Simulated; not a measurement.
# Hg2Br2Se2, PBE: a self-consistent calculation at fixed positions

Program: an electronic-structure code (development build), plane waves with its own PAW datasets. The cell is a known structure type with other elements put in, then strained and with its atoms displaced. It was generated, and needn't be a real material.

## Input

Lengths are in Å, energies in eV and positions fractional. Keys for the starting density, mixing and convergence are left out.

```yaml
crystal:
  lattice:
    - [6.295845, 0.055386, -0.054925]
    - [0.037961, 4.374356, -0.053294]
    - [-0.281396, -0.110604, 8.920294]
  atoms:
    - { symbol: Hg, position: [0.055909, 0.221316, 0.195693] }
    - { symbol: Hg, position: [0.936008, 0.734869, 0.797922] }
    - { symbol: Br, position: [0.729554, 0.239226, 0.019859] }
    - { symbol: Br, position: [0.264343, 0.758246, 0.958699] }
    - { symbol: Se, position: [0.337431, 0.224401, 0.361968] }
    - { symbol: Se, position: [0.6371, 0.782166, 0.628532] }
kpoints:
  mp_grid: { grid: [3, 4, 2], shift: [0.5, 0.0, 0.0] }
magnetization:
  spin_polarized: false
scf:
  occupations: { method: cold, width: 0.0117 }
  lower_state_search: "off"
hamiltonian:
  pseudopotentials: { kind: paw }
  xc: pbe
basis:
  ecutwfc: 420
```

## Result

- Free energy: -44130.3988 eV per cell, -7355.0665 eV per atom (its zero depends on the PAW datasets)
- Energy extrapolated to zero smearing: -44130.3986 eV per cell
- Valence electrons: 86
- k-points at the start of the run: 14
- Spin: not polarised

Electrons near each atom are the smooth valence density's integral over a sphere (radii in Å: Hg 1.40, Br 1.40, Se 1.40). The spheres may overlap, only waves up to 11 Å⁻¹ are summed, and the values aren't ionic charges.

| Atom | Electrons |
|---|---|
| Hg 1 | 18.68 |
| Hg 2 | 18.62 |
| Br 3 | 6.03 |
| Br 4 | 6.05 |
| Se 5 | 14.91 |
| Se 6 | 14.78 |

Long-wave Fourier components of the smooth valence density, as its integral over the cell times exp(-iG·r), in electrons:

| h k l | d, Å | Re | Im |
|---|---|---|---|
| 0 0 1 | 8.915 | 3.91 | 0.47 |
| 1 0 0 | 6.290 | 14.5 | -0.56 |
| 1 0 -1 | 5.239 | 46.0 | 1.64 |
| 1 0 1 | 5.046 | -6.68 | -0.61 |
| 0 0 2 | 4.458 | -19.4 | 0.00 |
| 0 1 0 | 4.373 | 6.57 | 0.07 |
| 0 1 -1 | 3.964 | 46.0 | 2.47 |
| 0 1 1 | 3.889 | -49.6 | -4.61 |
| 1 0 -2 | 3.708 | -36.8 | 0.26 |
| 1 1 0 | 3.619 | -23.4 | -2.59 |
| 1 0 2 | 3.570 | -4.43 | 1.45 |
| 1 -1 0 | 3.563 | 20.5 | 0.27 |
| 1 1 -1 | 3.405 | 34.5 | 3.02 |
| 1 -1 -1 | 3.312 | -24.4 | 3.11 |

This state isn't known to be the ground state.
